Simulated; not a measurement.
# S2Cu2Br2O2, LDA +U with spin-orbit coupling: a self-consistent calculation at fixed positions

Program: an electronic-structure code (development build), plane waves with its own PAW datasets. The cell is a known structure type with other elements put in, at an estimated volume. It was generated, and needn't be a real material.

## Input

Lengths are in Å, energies in eV and positions fractional. Keys for the starting density, mixing and convergence are left out.

```yaml
crystal:
  lattice:
    - [3.944087, 0.0, 0.0]
    - [0.0, 3.944087, 0.0]
    - [0.0, 0.0, 8.392797]
  atoms:
    - { symbol: S, position: [0.25, 0.25, 0.67] }
    - { symbol: S, position: [0.75, 0.75, 0.33] }
    - { symbol: Cu, position: [0.25, 0.75, 0.5], spin: 1, spin_axis: [0.0, 0.0, 1.0] }
    - { symbol: Cu, position: [0.75, 0.25, 0.5], spin: -1, spin_axis: [0.0, 0.0, 1.0] }
    - { symbol: Br, position: [0.25, 0.25, 0.1508] }
    - { symbol: Br, position: [0.75, 0.75, 0.8492] }
    - { symbol: O, position: [0.25, 0.75, 0.0] }
    - { symbol: O, position: [0.75, 0.25, 0.0] }
kpoints:
  mp_grid: { grid: [5, 5, 2], shift: [0.0, 0.0, 0.0] }
magnetization:
  noncollinear: true
  spin_orbit: true
scf:
  occupations: { method: gaussian, width: 0.058 }
hamiltonian:
  pseudopotentials: { kind: paw_fr }
  xc: lda
  hubbard:
    projectors: all-electron-ortho-atomic
    sites: [{ species: Cu, l: d, u_eff: 1.19 }]
basis:
  ecutwfc: 420
```

## Result

- Free energy: -21339.5116 eV per cell, -2667.4389 eV per atom (its zero depends on the PAW datasets)
- Energy extrapolated to zero smearing: -21339.5040 eV per cell
- Valence electrons: 76
- k-points at the start of the run: 50 (the crystal's symmetry wasn't imposed)
- Spin: spinor wavefunctions
- Total spin moment of the cell: about (-1.0, -1.0, 0.0) μB

Electrons near each atom are the smooth valence density's integral over a sphere (radii in Å: S 1.32, Cu 1.40, Br 1.40, O 0.95). The spheres may overlap, only waves up to 11 Å⁻¹ are summed, and the values aren't ionic charges. The spin moments are the program's own, under a smooth weight round each atom that overlaps its neighbours', so an atom can show some of a neighbour's spin and they needn't add up to the total.

| Atom | Electrons | Spin moment (x, y, z), μB |
|---|---|---|
| S 1 | 5.17 | 0.05, 0.05, 0.00 |
| S 2 | 5.17 | 0.05, 0.05, 0.00 |
| Cu 3 | 18.50 | 0.04, 0.04, 0.00 |
| Cu 4 | 18.50 | 0.04, 0.04, 0.00 |
| Br 5 | 5.73 | -0.16, -0.16, 0.00 |
| Br 6 | 5.73 | -0.16, -0.16, 0.00 |
| O 7 | 5.28 | -0.36, -0.36, 0.00 |
| O 8 | 5.28 | -0.36, -0.36, 0.00 |

Eigenvalues of the Hubbard occupation matrices (spin and orbital together):

- Cu 3 3d: 0.95 0.95 0.96 0.97 0.97 0.97 0.98 0.98 0.99 0.99
- Cu 4 3d: 0.95 0.95 0.96 0.97 0.97 0.97 0.98 0.98 0.99 0.99

Long-wave Fourier components of the smooth valence density, as its integral over the cell times exp(-iG·r), in electrons:

| h k l | d, Å | Re | Im |
|---|---|---|---|
| 0 0 1 | 8.393 | -22.9 | 0.00 |
| 0 0 2 | 4.196 | 36.0 | 0.00 |
| 0 1 2 | 2.874 | -8.65 | 0.00 |
| 0 1 -2 | 2.874 | 8.65 | 0.00 |
| 1 0 2 | 2.874 | -8.65 | 0.00 |
| 1 0 -2 | 2.874 | 8.65 | 0.00 |
| 0 0 3 | 2.798 | -20.0 | 0.00 |
| 1 1 0 | 2.789 | 27.2 | 0.00 |
| 1 -1 0 | 2.789 | -27.2 | 0.00 |
| 1 1 1 | 2.647 | -19.9 | 0.00 |
| 1 1 -1 | 2.647 | -19.9 | 0.00 |
| 1 -1 1 | 2.647 | 19.9 | 0.00 |
| 1 -1 -1 | 2.647 | 19.9 | 0.00 |
| 1 1 2 | 2.323 | 34.7 | 0.00 |

This state isn't known to be the ground state.
